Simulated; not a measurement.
# Cs2Pr2Mg2Si6, a composed functional: a self-consistent calculation at fixed positions

Program: an electronic-structure code (development build), plane waves with its own PAW datasets. The cell is a known structure type with other elements put in, at an estimated volume. It was generated, and needn't be a real material.

## Input

Lengths are in Å, energies in eV and positions fractional. Keys for the starting density, mixing and convergence are left out.

```yaml
crystal:
  lattice:
    - [4.060668, 0.0, 0.0]
    - [2.030334, -7.528282, 0.0]
    - [0.0, 0.0, -10.789678]
  atoms:
    - { symbol: Cs, position: [0.74268, 0.51464, 0.75] }
    - { symbol: Cs, position: [0.25732, 0.48536, 0.25] }
    - { symbol: Pr, position: [0.0, 0.0, 0.0] }
    - { symbol: Pr, position: [0.0, 0.0, 0.5] }
    - { symbol: Mg, position: [0.45997, 0.08006, 0.75] }
    - { symbol: Mg, position: [0.54003, 0.91994, 0.25] }
    - { symbol: Si, position: [0.37414, 0.25172, 0.9369] }
    - { symbol: Si, position: [0.62586, 0.74828, 0.4369] }
    - { symbol: Si, position: [0.62586, 0.74828, 0.0631] }
    - { symbol: Si, position: [0.37414, 0.25172, 0.5631] }
    - { symbol: Si, position: [0.0589, 0.8822, 0.75] }
    - { symbol: Si, position: [0.9411, 0.1178, 0.25] }
kpoints:
  mp_grid: { grid: [5, 3, 2], shift: [0.5, 0.5, 0.5] }
magnetization:
  spin_polarized: false
scf:
  occupations: { method: fermi_dirac }
  lower_state_search: standard
hamiltonian:
  pseudopotentials: { kind: paw }
  xc: { exchange: r2scan, correlation: pbesol }
basis:
  ecutwfc: 500
```

## Result

- Free energy: -33005.7208 eV per cell, -2750.4767 eV per atom (its zero depends on the PAW datasets)
- Energy extrapolated to zero smearing: -33005.3996 eV per cell
- Valence electrons: 88
- k-points at the start of the run: 8
- Spin: not polarised

Electrons near each atom are the smooth valence density's integral over a sphere (radii in Å: Cs 1.40, Pr 1.40, Mg 1.40, Si 1.40). The spheres may overlap, only waves up to 11 Å⁻¹ are summed, and the values aren't ionic charges.

| Atom | Electrons |
|---|---|
| Cs 1 | 6.74 |
| Cs 2 | 6.74 |
| Pr 3 | 10.54 |
| Pr 4 | 10.54 |
| Mg 5 | 9.37 |
| Mg 6 | 9.37 |
| Si 7 | 3.12 |
| Si 8 | 3.12 |
| Si 9 | 3.12 |
| Si 10 | 3.12 |
| Si 11 | 3.24 |
| Si 12 | 3.24 |

Long-wave Fourier components of the smooth valence density, as its integral over the cell times exp(-iG·r), in electrons:

| h k l | d, Å | Re | Im |
|---|---|---|---|
| 0 1 0 | 7.528 | 28.7 | 0.00 |
| 0 1 1 | 6.174 | 8.00 | 0.00 |
| 0 1 -1 | 6.174 | -8.00 | 0.00 |
| 0 0 2 | 5.395 | -8.12 | 0.00 |
| 0 1 2 | 4.385 | 9.24 | 0.00 |
| 0 1 -2 | 4.385 | 9.24 | 0.00 |
| 1 0 0 | 3.921 | -2.37 | 0.00 |
| 1 1 0 | 3.921 | -2.38 | 0.00 |
| 0 2 0 | 3.764 | 24.6 | 0.00 |
| 1 0 1 | 3.685 | -1.49 | 0.00 |
| 1 0 -1 | 3.685 | 1.49 | 0.00 |
| 1 1 1 | 3.685 | 1.50 | 0.00 |
| 1 1 -1 | 3.685 | -1.50 | 0.00 |
| 0 2 1 | 3.554 | 11.1 | 0.00 |

This state isn't known to be the ground state.
